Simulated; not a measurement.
# Ca6Ge2O2, PBEsol: a self-consistent calculation at fixed positions

Program: an electronic-structure code (development build), plane waves with its own PAW datasets. The cell is strained, with displaced atoms. It was generated, and needn't be a real material.

## Input

Lengths are in Å, energies in eV and positions fractional. Keys for the starting density, mixing and convergence are left out.

```yaml
crystal:
  lattice:
    - [-3.283023, 3.282433, 4.646977]
    - [3.281592, -3.278221, 4.642988]
    - [3.289973, 3.285172, -4.643999]
  atoms:
    - { symbol: Ca, position: [0.244093, 0.224661, 0.947533] }
    - { symbol: Ca, position: [0.727807, 0.796834, 0.018026] }
    - { symbol: Ca, position: [0.289328, 0.251589, 0.525937] }
    - { symbol: Ca, position: [0.237269, 0.748159, 0.00028] }
    - { symbol: Ca, position: [0.812307, 0.777031, 0.58437] }
    - { symbol: Ca, position: [0.813317, 0.282048, 0.040581] }
    - { symbol: Ge, position: [0.236627, 0.758333, 0.481496] }
    - { symbol: Ge, position: [0.73136, 0.247833, 0.478772] }
    - { symbol: O, position: [0.02128, 0.008035, 0.011285] }
    - { symbol: O, position: [0.480137, 0.491357, 0.965768] }
kpoints:
  mp_grid: { grid: [4, 4, 4], shift: [0.5, 0.5, 0.5] }
magnetization:
  spin_polarized: false
scf:
  occupations: { method: fermi_dirac }
  lower_state_search: "off"
hamiltonian:
  pseudopotentials: { kind: paw }
  xc: pbesol
basis:
  ecutwfc: 420
```

## Result

- Free energy: -20400.7626 eV per cell, -2040.0763 eV per atom (its zero depends on the PAW datasets)
- Energy extrapolated to zero smearing: -20400.7589 eV per cell
- Valence electrons: 100
- k-points at the start of the run: 32
- Spin: not polarised

Electrons near each atom are the smooth valence density's integral over a sphere (radii in Å: Ca 1.40, Ge 1.40, O 0.95). The spheres may overlap, only waves up to 11 Å⁻¹ are summed, and the values aren't ionic charges.

| Atom | Electrons |
|---|---|
| Ca 1 | 8.63 |
| Ca 2 | 8.58 |
| Ca 3 | 8.78 |
| Ca 4 | 8.64 |
| Ca 5 | 8.83 |
| Ca 6 | 8.61 |
| Ge 7 | 12.95 |
| Ge 8 | 12.93 |
| O 9 | 5.76 |
| O 10 | 5.68 |

Long-wave Fourier components of the smooth valence density, as its integral over the cell times exp(-iG·r), in electrons:

| h k l | d, Å | Re | Im |
|---|---|---|---|
| 1 0 -1 | 5.366 | -0.57 | 0.23 |
| 1 0 0 | 5.365 | 3.57 | -2.56 |
| 0 1 0 | 5.364 | 3.96 | -0.81 |
| 0 1 -1 | 5.361 | 1.44 | 1.53 |
| 0 0 1 | 4.650 | 2.31 | 2.53 |
| 1 1 -1 | 4.645 | 1.45 | -1.23 |
| 1 -1 0 | 4.641 | 1.05 | -3.16 |
| 1 1 0 | 3.287 | 17.9 | 3.36 |
| 1 -1 -1 | 3.286 | 16.7 | -2.55 |
| 1 1 -2 | 3.286 | 18.8 | -5.88 |
| 2 0 -1 | 3.284 | 18.9 | -1.31 |
| 1 -1 1 | 3.284 | 19.4 | 17.4 |
| 0 2 -1 | 3.281 | 18.2 | 1.56 |
| 0 1 1 | 2.804 | -0.97 | 0.14 |

This state isn't known to be the ground state.
